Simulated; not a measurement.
# S2O8Co2, PBE: a self-consistent calculation at fixed positions

Program: an electronic-structure code (development build), plane waves with its own PAW datasets. The cell is strained, with displaced atoms. It was generated, and needn't be a real material.

## Input

Lengths are in Å, energies in eV and positions fractional. Keys for the starting density, mixing and convergence are left out.

```yaml
crystal:
  lattice:
    - [8.822857, 0.010718, -0.019489]
    - [0.008282, 6.826134, 0.010449]
    - [-0.549426, 0.006707, 4.818463]
  atoms:
    - { symbol: S, position: [0.321173, 0.249549, 0.969594] }
    - { symbol: S, position: [0.676647, 0.75282, 0.014265] }
    - { symbol: O, position: [0.387597, 0.234127, 0.72008] }
    - { symbol: O, position: [0.620135, 0.747536, 0.295175] }
    - { symbol: Co, position: [0.009561, 0.002709, 0.993306] }
    - { symbol: Co, position: [0.002182, 0.497995, 0.03412] }
    - { symbol: O, position: [0.138149, 0.254491, 0.934175] }
    - { symbol: O, position: [0.847908, 0.743241, 0.098997] }
    - { symbol: O, position: [0.381279, 0.084523, 0.115941] }
    - { symbol: O, position: [0.624917, 0.568482, 0.860379] }
    - { symbol: O, position: [0.619415, 0.91474, 0.893508] }
    - { symbol: O, position: [0.383628, 0.415068, 0.134353] }
kpoints:
  mp_grid: { grid: [2, 3, 4], shift: [0.0, 0.5, 0.0] }
magnetization:
  spin_polarized: false
scf:
  occupations: { method: fermi_dirac }
  lower_state_search: "off"
hamiltonian:
  pseudopotentials: { kind: paw }
  xc: pbe
basis:
  ecutwfc: 420
```

## Result

- Free energy: -16576.5575 eV per cell, -1381.3798 eV per atom (its zero depends on the PAW datasets)
- Energy extrapolated to zero smearing: -16576.0476 eV per cell
- Valence electrons: 94
- k-points at the start of the run: 14
- Spin: not polarised

Electrons near each atom are the smooth valence density's integral over a sphere (radii in Å: S 1.32, O 0.95, Co 1.39). The spheres may overlap, only waves up to 11 Å⁻¹ are summed, and the values aren't ionic charges.

| Atom | Electrons |
|---|---|
| S 1 | 10.52 |
| S 2 | 10.58 |
| O 3 | 5.92 |
| O 4 | 5.75 |
| Co 5 | 15.80 |
| Co 6 | 15.82 |
| O 7 | 5.77 |
| O 8 | 5.83 |
| O 9 | 5.94 |
| O 10 | 5.75 |
| O 11 | 6.09 |
| O 12 | 5.83 |

Long-wave Fourier components of the smooth valence density, as the integral over the cell of the density times exp(-iG·r), in electrons:

| h k l | d, Å | Re | Im |
|---|---|---|---|
| 1 0 0 | 8.764 | 8.68 | -0.43 |
| 0 1 0 | 6.826 | -0.13 | -0.94 |
| 1 1 0 | 5.393 | -31.6 | -1.79 |
| 1 -1 0 | 5.378 | 30.5 | -1.25 |
| 0 0 1 | 4.817 | 58.7 | -3.12 |
| 1 0 -1 | 4.444 | 20.2 | 1.62 |
| 2 0 0 | 4.382 | 24.0 | -2.47 |
| 1 0 1 | 4.030 | 23.1 | -4.28 |
| 0 1 1 | 3.942 | 9.68 | 2.08 |
| 0 1 -1 | 3.930 | -8.00 | -5.28 |
| 1 -1 -1 | 3.727 | 14.0 | -2.49 |
| 1 1 -1 | 3.722 | -17.1 | -5.27 |
| 2 1 0 | 3.692 | 14.6 | -2.49 |
| 2 -1 0 | 3.683 | -14.2 | 1.39 |

This state isn't known to be the ground state. Spin polarisation was switched off, and a magnetic state may lie much lower.
